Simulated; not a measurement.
# V2Na2F4O4, a composed functional: a self-consistent calculation at fixed positions

Program: an electronic-structure code (development build), plane waves with its own PAW datasets. The cell is disordered. It was generated, and needn't be a real material.

## Input

Lengths are in Å, energies in eV and positions fractional. Keys for the starting density, mixing and convergence are left out.

```yaml
crystal:
  lattice:
    - [5.661634, 0.400069, 0.07427]
    - [0.592864, 5.691384, -0.414826]
    - [-0.775962, -0.033406, 5.336555]
  atoms:
    - { symbol: V, position: [0.056151, 0.008535, 0.95901] }
    - { symbol: V, position: [0.073683, 0.448524, 0.59262] }
    - { symbol: Na, position: [0.506623, 0.749727, 0.687069] }
    - { symbol: Na, position: [0.375513, 0.409164, 0.12902] }
    - { symbol: F, position: [0.87349, 0.576367, 0.961916] }
    - { symbol: F, position: [0.077809, 0.900352, 0.521655] }
    - { symbol: F, position: [0.666512, 0.9367, 0.10352] }
    - { symbol: F, position: [0.874147, 0.154078, 0.336974] }
    - { symbol: O, position: [0.69621, 0.669863, 0.272252] }
    - { symbol: O, position: [0.41468, 0.997078, 0.299295] }
    - { symbol: O, position: [0.477943, 0.191083, 0.602313] }
    - { symbol: O, position: [0.010262, 0.713524, 0.245631] }
kpoints:
  mp_grid: { grid: [3, 3, 4], shift: [0.0, 0.0, 0.5] }
magnetization:
  spin_polarized: false
scf:
  occupations: { method: fermi_dirac }
  lower_state_search: "off"
hamiltonian:
  pseudopotentials: { kind: paw }
  xc:
    exchange: { pbe: { weight: 1.0, kappa: 1.129, mu: 0.2438 } }
    correlation: pbe
basis:
  ecutwfc: 420
```

## Result

- Free energy: -14335.5210 eV per cell, -1194.6268 eV per atom (its zero depends on the PAW datasets)
- Energy extrapolated to zero smearing: -14335.2286 eV per cell
- Valence electrons: 96
- k-points at the start of the run: 18
- Spin: not polarised

Electrons near each atom are the smooth valence density's integral over a sphere (radii in Å: V 1.40, Na 1.40, F 0.96, O 0.95). The spheres may overlap, only waves up to 11 Å⁻¹ are summed, and the values aren't ionic charges.

| Atom | Electrons |
|---|---|
| V 1 | 11.38 |
| V 2 | 11.41 |
| Na 3 | 8.24 |
| Na 4 | 8.22 |
| F 5 | 6.61 |
| F 6 | 6.60 |
| F 7 | 6.58 |
| F 8 | 6.60 |
| O 9 | 5.31 |
| O 10 | 5.27 |
| O 11 | 5.30 |
| O 12 | 5.34 |

Long-wave Fourier components of the smooth valence density, as its integral over the cell times exp(-iG·r), in electrons:

| h k l | d, Å | Re | Im |
|---|---|---|---|
| 0 1 0 | 5.637 | 6.75 | 8.51 |
| 1 0 0 | 5.553 | 11.5 | -0.73 |
| 0 0 1 | 5.332 | -1.26 | -9.56 |
| 1 1 0 | 4.321 | -9.15 | 1.79 |
| 1 0 -1 | 4.094 | -7.22 | 4.55 |
| 0 1 -1 | 4.021 | 2.26 | 8.77 |
| 0 1 1 | 3.742 | 2.50 | -1.72 |
| 1 -1 0 | 3.670 | 6.52 | 0.58 |
| 1 0 1 | 3.639 | 8.17 | 7.65 |
| 1 1 -1 | 3.627 | -6.99 | 2.46 |
| 1 1 1 | 3.140 | 11.1 | 1.06 |
| 1 -1 -1 | 3.068 | 16.7 | 0.79 |
| 1 -1 1 | 2.981 | 11.8 | -7.85 |
| 0 2 0 | 2.819 | 11.8 | 1.34 |

This state isn't known to be the ground state.
